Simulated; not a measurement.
# Zn7Se8, r2SCAN: a self-consistent calculation at fixed positions

Program: an electronic-structure code (development build), plane waves with its own PAW datasets. The cell is a crystal's, with a point defect. It was generated, and needn't be a real material.

## Input

Lengths are in Å, energies in eV and positions fractional. Keys for the starting density, mixing and convergence are left out.

```yaml
crystal:
  lattice:
    - [0.0, 5.63981653, 5.63981653]
    - [5.63981653, 0.0, 5.63981653]
    - [5.63981653, 5.63981653, 0.0]
  atoms:
    - { symbol: Zn, position: [0.0, 0.0, 0.5] }
    - { symbol: Zn, position: [0.0, 0.5, 0.0] }
    - { symbol: Zn, position: [0.0, 0.5, 0.5] }
    - { symbol: Zn, position: [0.5, 0.0, 0.0] }
    - { symbol: Zn, position: [0.5, 0.0, 0.5] }
    - { symbol: Zn, position: [0.5, 0.5, 0.0] }
    - { symbol: Zn, position: [0.5, 0.5, 0.5] }
    - { symbol: Se, position: [0.123591073, 0.123591073, 0.123591073], spin: 0.25 }
    - { symbol: Se, position: [0.123591073, 0.123591073, 0.629226782], spin: 0.25 }
    - { symbol: Se, position: [0.123591073, 0.629226782, 0.123591073], spin: 0.25 }
    - { symbol: Se, position: [0.125, 0.625, 0.625] }
    - { symbol: Se, position: [0.629226782, 0.123591073, 0.123591073], spin: 0.25 }
    - { symbol: Se, position: [0.625, 0.125, 0.625] }
    - { symbol: Se, position: [0.625, 0.625, 0.125] }
    - { symbol: Se, position: [0.625, 0.625, 0.625] }
kpoints:
  mp_grid: { grid: [3, 3, 3], shift: [0.0, 0.0, 0.0] }
magnetization:
  spin_polarized: true
scf:
  occupations: { method: gaussian, width: 0.0275 }
hamiltonian:
  pseudopotentials: { kind: paw }
  xc: r2scan
basis:
  ecutwfc: 500
total_charge: -1
```

## Result

- Free energy: -67108.6736 eV per cell, -4473.9116 eV per atom (its zero depends on the PAW datasets)
- Energy extrapolated to zero smearing: -67108.6715 eV per cell
- Valence electrons: 213
- k-points at the start of the run: 4
- Spin: collinear

Electrons near each atom are the smooth valence density's integral over a sphere (radii in Å: Zn 1.40, Se 1.40). The spheres may overlap, only waves up to 11 Å⁻¹ are summed, and the values aren't ionic charges. The spin moments are the program's own, from other spheres that don't overlap.

| Atom | Electrons | Spin moment, μB |
|---|---|---|
| Zn 1 | 11.32 | 0.00 |
| Zn 2 | 11.32 | 0.00 |
| Zn 3 | 11.32 | 0.00 |
| Zn 4 | 11.32 | 0.00 |
| Zn 5 | 11.32 | 0.00 |
| Zn 6 | 11.32 | 0.00 |
| Zn 7 | 11.33 | 0.00 |
| Se 8 | 15.05 | 0.12 |
| Se 9 | 15.05 | 0.12 |
| Se 10 | 15.05 | 0.12 |
| Se 11 | 15.21 | 0.01 |
| Se 12 | 15.05 | 0.12 |
| Se 13 | 15.21 | 0.01 |
| Se 14 | 15.21 | 0.01 |
| Se 15 | 15.21 | 0.01 |

Long-wave Fourier components of the smooth valence density, as its integral over the cell times exp(-iG·r), in electrons:

| h k l | d, Å | Re | Im |
|---|---|---|---|
| 1 1 1 | 6.512 | -10.2 | -0.43 |
| 0 0 1 | 6.512 | -10.2 | 0.43 |
| 0 1 0 | 6.512 | -10.2 | 0.43 |
| 1 0 0 | 6.512 | -10.2 | 0.43 |
| 0 1 1 | 5.640 | -9.56 | 0.00 |
| 1 0 1 | 5.640 | -9.56 | 0.00 |
| 1 1 0 | 5.640 | -9.56 | 0.00 |
| 1 2 1 | 3.988 | -9.44 | 0.00 |
| 2 1 1 | 3.988 | -9.44 | 0.00 |
| 0 1 -1 | 3.988 | -9.44 | 0.00 |
| 1 0 -1 | 3.988 | -9.44 | 0.00 |
| 1 1 2 | 3.988 | -9.44 | 0.00 |
| 1 -1 0 | 3.988 | -9.44 | 0.00 |
| 0 1 2 | 3.401 | -8.74 | -0.06 |

This state isn't known to be the ground state.
